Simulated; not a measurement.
# Li3NdSb2, PBE: a self-consistent calculation at fixed positions

Program: an electronic-structure code (development build), plane waves with its own PAW datasets. The cell is a known structure type with other elements put in, then strained and with its atoms displaced. It was generated, and needn't be a real material.

## Input

Lengths are in Å, energies in eV and positions fractional. Keys for the starting density, mixing and convergence are left out.

```yaml
crystal:
  lattice:
    - [2.319307, 3.987325, 0.054988]
    - [-2.227302, 3.934205, 0.022059]
    - [0.052452, 0.070855, 7.234299]
  atoms:
    - { symbol: Li, position: [0.379373, 0.295247, 0.641517] }
    - { symbol: Li, position: [0.647953, 0.687859, 0.366141] }
    - { symbol: Li, position: [0.014232, 0.037045, 0.513033] }
    - { symbol: Nd, position: [0.96179, 0.975249, 0.997029] }
    - { symbol: Sb, position: [0.358676, 0.379557, 0.259953] }
    - { symbol: Sb, position: [0.645735, 0.649815, 0.720864] }
kpoints:
  mp_grid: { grid: [5, 5, 3], shift: [0.0, 0.5, 0.5] }
magnetization:
  spin_polarized: false
scf:
  occupations: { method: fermi_dirac }
  lower_state_search: "off"
hamiltonian:
  pseudopotentials: { kind: paw }
  xc: pbe
basis:
  ecutwfc: 420
```

## Result

- Free energy: -20916.7979 eV per cell, -3486.1330 eV per atom (its zero depends on the PAW datasets)
- Energy extrapolated to zero smearing: -20916.4565 eV per cell
- Valence electrons: 53
- k-points at the start of the run: 38
- Spin: not polarised

Electrons near each atom are the smooth valence density's integral over a sphere (radii in Å: Li 1.40, Nd 1.40, Sb 1.40). The spheres may overlap, only waves up to 11 Å⁻¹ are summed, and the values aren't ionic charges.

| Atom | Electrons |
|---|---|
| Li 1 | 2.94 |
| Li 2 | 2.96 |
| Li 3 | 2.64 |
| Nd 4 | 11.48 |
| Sb 5 | 13.27 |
| Sb 6 | 13.29 |

Long-wave Fourier components of the smooth valence density, as its integral over the cell times exp(-iG·r), in electrons:

| h k l | d, Å | Re | Im |
|---|---|---|---|
| 0 0 1 | 7.233 | 2.53 | 0.32 |
| 1 0 0 | 3.982 | -5.89 | 2.33 |
| 1 1 0 | 3.959 | 4.06 | 3.16 |
| 0 1 0 | 3.903 | -5.13 | 2.09 |
| 0 0 2 | 3.616 | -10.5 | -2.42 |
| 1 0 1 | 3.521 | -4.59 | 1.23 |
| 1 1 1 | 3.502 | 24.0 | 3.09 |
| 1 0 -1 | 3.456 | 21.9 | 0.46 |
| 1 1 -1 | 3.445 | -9.62 | 6.44 |
| 0 1 -1 | 3.439 | 19.7 | -1.32 |
| 0 1 1 | 3.431 | -3.82 | 2.46 |
| 1 0 2 | 2.707 | 17.7 | 2.80 |
| 1 1 2 | 2.696 | 8.91 | 1.24 |
| 0 1 -2 | 2.656 | 17.7 | -0.68 |

This state isn't known to be the ground state.
